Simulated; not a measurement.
# Cu2C2O6, PBE +U: a self-consistent calculation at fixed positions

Program: an electronic-structure code (development build), plane waves with its own PAW datasets. The cell matches entry 9000104 of the Crystallography Open Database, at 0.981 times its volume per atom.

## Input

Lengths are in Å, energies in eV and positions fractional. Keys for the starting density, mixing and convergence are left out.

```yaml
crystal:
  lattice:
    - [2.38229573, 1.37542311, 5.12620766]
    - [-2.38229573, 1.37542311, 5.12620766]
    - [0.0, -2.75083629, 5.12620766]
  atoms:
    - { symbol: Cu, position: [0.0, 0.0, 0.0], spin: 1.0 }
    - { symbol: Cu, position: [0.5, 0.5, 0.5], spin: -1.0 }
    - { symbol: C, position: [0.25, 0.25, 0.25] }
    - { symbol: C, position: [0.75, 0.75, 0.75] }
    - { symbol: O, position: [0.5181, 0.9819, 0.25] }
    - { symbol: O, position: [0.25, 0.5181, 0.9819] }
    - { symbol: O, position: [0.9819, 0.25, 0.5181] }
    - { symbol: O, position: [0.4819, 0.0181, 0.75] }
    - { symbol: O, position: [0.75, 0.4819, 0.0181] }
    - { symbol: O, position: [0.0181, 0.75, 0.4819] }
kpoints:
  mp_grid: { grid: [5, 5, 5], shift: [0.5, 0.5, 0.5] }
magnetization:
  spin_polarized: true
scf:
  occupations: { method: fermi_dirac }
hamiltonian:
  pseudopotentials: { kind: paw }
  xc: pbe
  hubbard:
    projectors: all-electron-ortho-atomic
    sites: [{ species: Cu, l: d, u: 6.7, j: 0.47 }]
basis:
  ecutwfc: 420
```

## Result

- Free energy: -17149.4791 eV per cell, -1714.9479 eV per atom (its zero depends on the PAW datasets)
- Energy extrapolated to zero smearing: -17149.4724 eV per cell
- Valence electrons: 82
- k-points at the start of the run: 63 (the crystal's symmetry wasn't imposed)
- Spin: collinear
- Total spin moment of the cell: about 0.0 μB

Electrons near each atom are the smooth valence density's integral over a sphere (radii in Å: Cu 1.40, C 1.06, O 0.95). The spheres may overlap, only waves up to 11 Å⁻¹ are summed, and the values aren't ionic charges. The spin moments are the program's own, from other spheres that don't overlap.

| Atom | Electrons | Spin moment, μB |
|---|---|---|
| Cu 1 | 18.21 | 0.68 |
| Cu 2 | 18.21 | -0.68 |
| C 3 | 6.06 | 0.00 |
| C 4 | 6.06 | 0.00 |
| O 5 | 5.94 | 0.04 |
| O 6 | 5.94 | -0.04 |
| O 7 | 5.94 | 0.00 |
| O 8 | 5.94 | 0.04 |
| O 9 | 5.94 | -0.04 |
| O 10 | 5.94 | 0.00 |

Long-wave Fourier components of the smooth valence density, as the integral over the cell of the density times exp(-iG·r), in electrons:

| h k l | d, Å | Re | Im |
|---|---|---|---|
| 0 0 1 | 3.985 | -0.02 | 0.00 |
| 1 0 0 | 3.985 | 0.02 | 0.00 |
| 1 1 0 | 3.636 | 18.6 | 0.00 |
| 0 1 1 | 3.636 | 18.6 | 0.00 |
| 1 0 1 | 3.636 | 18.6 | 0.00 |
| 1 2 1 | 2.813 | 38.2 | 0.00 |
| 2 1 1 | 2.813 | 38.2 | 0.00 |
| 1 1 2 | 2.813 | 38.2 | 0.00 |
| 2 2 2 | 2.563 | -0.46 | 0.00 |
| 2 2 1 | 2.466 | 0.08 | 0.00 |
| 1 2 2 | 2.466 | -0.08 | 0.00 |
| 0 1 -1 | 2.382 | 19.6 | 0.00 |
| 1 0 -1 | 2.382 | 19.7 | 0.00 |
| 1 -1 0 | 2.382 | 19.6 | 0.00 |

This state isn't known to be the ground state.
